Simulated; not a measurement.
# Au2Sr2Sb2, r2SCAN0: a self-consistent calculation at fixed positions

Program: an electronic-structure code (development build), plane waves with its own PAW datasets. The cell matches entry 1510286 of the Crystallography Open Database, at 0.998 times its volume per atom.

## Input

Lengths are in Å, energies in eV and positions fractional. Keys for the starting density, mixing and convergence are left out.

```yaml
crystal:
  lattice:
    - [2.334684, 4.04379, 0.0]
    - [-2.334684, 4.04379, 0.0]
    - [0.0, 0.0, 8.691101]
  atoms:
    - { symbol: Au, position: [0.0, 0.0, 0.0] }
    - { symbol: Au, position: [0.0, 0.0, 0.5] }
    - { symbol: Sr, position: [0.3333, 0.3334, 0.25] }
    - { symbol: Sr, position: [0.6666, 0.6667, 0.75] }
    - { symbol: Sb, position: [0.3333, 0.3334, 0.75] }
    - { symbol: Sb, position: [0.6666, 0.6667, 0.25] }
kpoints:
  mp_grid: { grid: [3, 3, 1], shift: [0, 0, 0] }
magnetization:
  spin_polarized: false
scf:
  occupations: { method: gaussian, width: 0.2184 }
hamiltonian:
  pseudopotentials: { kind: paw }
  xc: r2scan0
basis:
  ecutwfc: 500
```

## Result

The hybrid ran on the mesh above. Its free energy and density were then corrected to a 5×5×2 mesh, by adding the change that an r2SCAN run showed between the two meshes.

- Free energy: -46426.4828 eV per cell, -7737.7471 eV per atom (its zero depends on the PAW datasets)
- Valence electrons: 88
- k-points at the start of the run: 4
- Spin: not polarised

Electrons near each atom are the smooth valence density's integral over a sphere (radii in Å: Au 1.40, Sr 1.40, Sb 1.40). The spheres may overlap, only waves up to 11 Å⁻¹ are summed, and the values aren't ionic charges.

| Atom | Electrons |
|---|---|
| Au 1 | 17.70 |
| Au 2 | 17.70 |
| Sr 3 | 8.32 |
| Sr 4 | 8.32 |
| Sb 5 | 13.30 |
| Sb 6 | 13.30 |

Long-wave Fourier components of the smooth valence density, as its integral over the cell times exp(-iG·r), in electrons:

| h k l | d, Å | Re | Im |
|---|---|---|---|
| 0 0 2 | 4.346 | -6.08 | 0.00 |
| 0 1 0 | 4.044 | 11.9 | 0.01 |
| 1 0 0 | 4.044 | 11.9 | -0.01 |
| 1 1 0 | 4.044 | 11.9 | 0.00 |
| 0 1 1 | 3.666 | 8.08 | 0.00 |
| 0 1 -1 | 3.666 | -8.08 | 0.00 |
| 1 0 1 | 3.666 | 8.08 | 0.00 |
| 1 0 -1 | 3.666 | -8.08 | 0.00 |
| 1 1 1 | 3.666 | -8.14 | 0.00 |
| 1 1 -1 | 3.666 | 8.14 | 0.00 |
| 0 1 2 | 2.960 | 36.6 | 0.00 |
| 0 1 -2 | 2.960 | 36.6 | 0.00 |
| 1 0 2 | 2.960 | 36.6 | 0.00 |
| 1 0 -2 | 2.960 | 36.6 | 0.00 |

This state isn't known to be the ground state.
